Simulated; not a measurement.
# Rh8Si8Nb8, r2SCAN: a self-consistent calculation at fixed positions

Program: an electronic-structure code (development build), plane waves with its own PAW datasets. The cell is strained, with displaced atoms. It was generated, and needn't be a real material.

## Input

Lengths are in Å, energies in eV and positions fractional. Keys for the starting density, mixing and convergence are left out.

```yaml
crystal:
  lattice:
    - [6.454221, -0.087454, 0.013236]
    - [-0.102678, 7.598063, -0.132083]
    - [0.015118, -0.128502, 7.424639]
  atoms:
    - { symbol: Rh, position: [0.153075, 0.131867, 0.562969] }
    - { symbol: Rh, position: [0.155671, 0.613214, 0.565395] }
    - { symbol: Rh, position: [0.375124, 0.355661, 0.066988] }
    - { symbol: Rh, position: [0.36611, 0.863204, 0.081297] }
    - { symbol: Rh, position: [0.650348, 0.117808, 0.930206] }
    - { symbol: Rh, position: [0.640284, 0.643163, 0.952753] }
    - { symbol: Rh, position: [0.862571, 0.343256, 0.434888] }
    - { symbol: Rh, position: [0.855171, 0.872962, 0.467459] }
    - { symbol: Si, position: [0.795732, 0.136381, 0.633482] }
    - { symbol: Si, position: [0.760759, 0.621682, 0.647807] }
    - { symbol: Si, position: [0.730514, 0.34687, 0.111271] }
    - { symbol: Si, position: [0.760844, 0.882785, 0.135338] }
    - { symbol: Si, position: [0.26758, 0.132328, 0.885431] }
    - { symbol: Si, position: [0.277252, 0.623513, 0.864619] }
    - { symbol: Si, position: [0.234003, 0.366594, 0.366869] }
    - { symbol: Si, position: [0.245891, 0.862024, 0.372016] }
    - { symbol: Nb, position: [0.013528, 0.117239, 0.1685] }
    - { symbol: Nb, position: [0.001691, 0.656428, 0.155423] }
    - { symbol: Nb, position: [0.500235, 0.371157, 0.675641] }
    - { symbol: Nb, position: [0.468303, 0.888966, 0.686319] }
    - { symbol: Nb, position: [0.531262, 0.117473, 0.34525] }
    - { symbol: Nb, position: [0.518421, 0.637033, 0.306849] }
    - { symbol: Nb, position: [0.982186, 0.38051, 0.845149] }
    - { symbol: Nb, position: [0.966864, 0.87056, 0.84569] }
kpoints:
  mp_grid: { grid: [3, 3, 3], shift: [0.0, 0.5, 0.0] }
magnetization:
  spin_polarized: false
scf:
  occupations: { method: fermi_dirac, width: 0.0111 }
  lower_state_search: "off"
hamiltonian:
  pseudopotentials: { kind: paw }
  xc: r2scan
basis:
  ecutwfc: 500
```

## Result

- Free energy: -92961.4525 eV per cell, -3873.3939 eV per atom (its zero depends on the PAW datasets)
- Energy extrapolated to zero smearing: -92961.4518 eV per cell
- Valence electrons: 272
- k-points at the start of the run: 14
- Spin: not polarised

Electrons near each atom are the smooth valence density's integral over a sphere (radii in Å: Rh 1.40, Si 1.40, Nb 1.40). The spheres may overlap, only waves up to 11 Å⁻¹ are summed, and the values aren't ionic charges.

| Atom | Electrons |
|---|---|
| Rh 1 | 16.62 |
| Rh 2 | 16.52 |
| Rh 3 | 16.71 |
| Rh 4 | 16.68 |
| Rh 5 | 16.78 |
| Rh 6 | 16.73 |
| Rh 7 | 16.62 |
| Rh 8 | 16.54 |
| Si 9 | 4.29 |
| Si 10 | 3.81 |
| Si 11 | 4.11 |
| Si 12 | 4.32 |
| Si 13 | 4.01 |
| Si 14 | 3.91 |
| Si 15 | 3.91 |
| Si 16 | 4.01 |
| Nb 17 | 11.41 |
| Nb 18 | 11.35 |
| Nb 19 | 11.26 |
| Nb 20 | 11.23 |
| Nb 21 | 11.26 |
| Nb 22 | 11.26 |
| Nb 23 | 11.31 |
| Nb 24 | 11.35 |

Long-wave Fourier components of the smooth valence density, as the integral over the cell of the density times exp(-iG·r), in electrons:

| h k l | d, Å | Re | Im |
|---|---|---|---|
| 0 1 0 | 7.593 | 7.10 | -0.31 |
| 0 0 1 | 7.421 | 4.14 | 0.41 |
| 1 0 0 | 6.452 | -2.42 | 4.13 |
| 0 1 -1 | 5.401 | -3.57 | 7.30 |
| 0 1 1 | 5.218 | 0.23 | 5.45 |
| 1 -1 0 | 4.984 | 0.23 | 4.70 |
| 1 0 1 | 4.878 | -28.8 | 6.28 |
| 1 0 -1 | 4.861 | -26.7 | 1.94 |
| 1 1 0 | 4.853 | 0.77 | 2.11 |
| 1 -1 1 | 4.187 | 4.17 | -4.53 |
| 1 1 -1 | 4.098 | 3.84 | 3.06 |
| 1 -1 -1 | 4.090 | 2.79 | -1.85 |
| 1 1 1 | 4.026 | -6.29 | -4.67 |
| 0 2 0 | 3.796 | -14.2 | -0.38 |

This state isn't known to be the ground state.
